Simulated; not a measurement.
# Ni8As4Yb2, PBE +U: a self-consistent calculation at fixed positions

Program: an electronic-structure code (development build), plane waves with its own PAW datasets. The cell is a known structure type with other elements put in, at an estimated volume. It was generated, and needn't be a real material.

## Input

Lengths are in Å, energies in eV and positions fractional. Keys for the starting density, mixing and convergence are left out.

```yaml
crystal:
  lattice:
    - [7.204024, 0.0, 0.0]
    - [0.0, 7.204024, 0.0]
    - [0.0, 0.0, 3.665091]
  atoms:
    - { symbol: Ni, position: [0.3367, 0.0867, 0.0] }
    - { symbol: Ni, position: [0.4133, 0.8367, 0.5] }
    - { symbol: Ni, position: [0.6633, 0.9133, 0.0] }
    - { symbol: Ni, position: [0.5867, 0.1633, 0.5] }
    - { symbol: Ni, position: [0.8367, 0.4133, 0.5] }
    - { symbol: Ni, position: [0.9133, 0.6633, 0.0] }
    - { symbol: Ni, position: [0.1633, 0.5867, 0.5] }
    - { symbol: Ni, position: [0.0867, 0.3367, 0.0] }
    - { symbol: As, position: [0.2126, 0.7874, 0.0] }
    - { symbol: As, position: [0.7126, 0.7126, 0.5] }
    - { symbol: As, position: [0.7874, 0.2126, 0.0] }
    - { symbol: As, position: [0.2874, 0.2874, 0.5] }
    - { symbol: Yb, position: [0.0, 0.0, 0.5] }
    - { symbol: Yb, position: [0.5, 0.5, 0.0] }
kpoints:
  mp_grid: { grid: [3, 3, 5], shift: [0.0, 0.0, 0.0] }
magnetization:
  spin_polarized: false
scf:
  occupations: { method: fermi_dirac }
hamiltonian:
  pseudopotentials: { kind: paw }
  xc: pbe
  hubbard:
    projectors: atomic
    sites:
      - { species: Ni, l: d, u_eff: 6.25 }
      - { species: Yb, l: f, u_eff: 3.92 }
basis:
  ecutwfc: 420
```

## Result

- Free energy: -93720.8098 eV per cell, -6694.3436 eV per atom (its zero depends on the PAW datasets)
- Energy extrapolated to zero smearing: -93720.6782 eV per cell
- Valence electrons: 252
- k-points at the start of the run: 9
- Spin: not polarised

Electrons near each atom are the smooth valence density's integral over a sphere (radii in Å: Ni 1.38, As 1.40, Yb 1.40). The spheres may overlap, only waves up to 11 Å⁻¹ are summed, and the values aren't ionic charges.

| Atom | Electrons |
|---|---|
| Ni 1 | 18.04 |
| Ni 2 | 18.04 |
| Ni 3 | 18.04 |
| Ni 4 | 18.04 |
| Ni 5 | 18.04 |
| Ni 6 | 18.04 |
| Ni 7 | 18.04 |
| Ni 8 | 18.04 |
| As 9 | 14.56 |
| As 10 | 14.56 |
| As 11 | 14.56 |
| As 12 | 14.56 |
| Yb 13 | 22.30 |
| Yb 14 | 22.30 |

Eigenvalues of the Hubbard occupation matrices (for one spin):

- Ni 1 3d: 0.89 0.92 0.94 0.94 0.95
- Ni 2 3d: 0.89 0.92 0.94 0.94 0.95
- Ni 3 3d: 0.89 0.92 0.94 0.94 0.95
- Ni 4 3d: 0.89 0.92 0.94 0.94 0.95
- Ni 5 3d: 0.89 0.92 0.94 0.94 0.95
- Ni 6 3d: 0.89 0.92 0.94 0.94 0.95
- Ni 7 3d: 0.89 0.92 0.94 0.94 0.95
- Ni 8 3d: 0.89 0.92 0.94 0.94 0.95
- Yb 13 4f: 0.98 0.98 0.98 0.99 0.99 0.99 0.99
- Yb 14 4f: 0.98 0.98 0.98 0.99 0.99 0.99 0.99

Long-wave Fourier components of the smooth valence density, as its integral over the cell times exp(-iG·r), in electrons:

| h k l | d, Å | Re | Im |
|---|---|---|---|
| 1 1 0 | 5.094 | -13.6 | 0.00 |
| 1 -1 0 | 5.094 | -13.6 | 0.00 |
| 0 2 0 | 3.602 | -3.43 | 0.00 |
| 2 0 0 | 3.602 | -3.43 | 0.00 |
| 0 1 1 | 3.267 | -5.45 | 0.00 |
| 0 1 -1 | 3.267 | -5.45 | 0.00 |
| 1 0 1 | 3.267 | -5.45 | 0.00 |
| 1 0 -1 | 3.267 | -5.45 | 0.00 |
| 1 2 0 | 3.222 | 1.46 | 0.00 |
| 1 -2 0 | 3.222 | -1.46 | 0.00 |
| 2 1 0 | 3.222 | 1.46 | 0.00 |
| 2 -1 0 | 3.222 | -1.46 | 0.00 |
| 1 1 1 | 2.975 | -10.8 | 0.00 |
| 1 1 -1 | 2.975 | -10.8 | 0.00 |

This state isn't known to be the ground state.
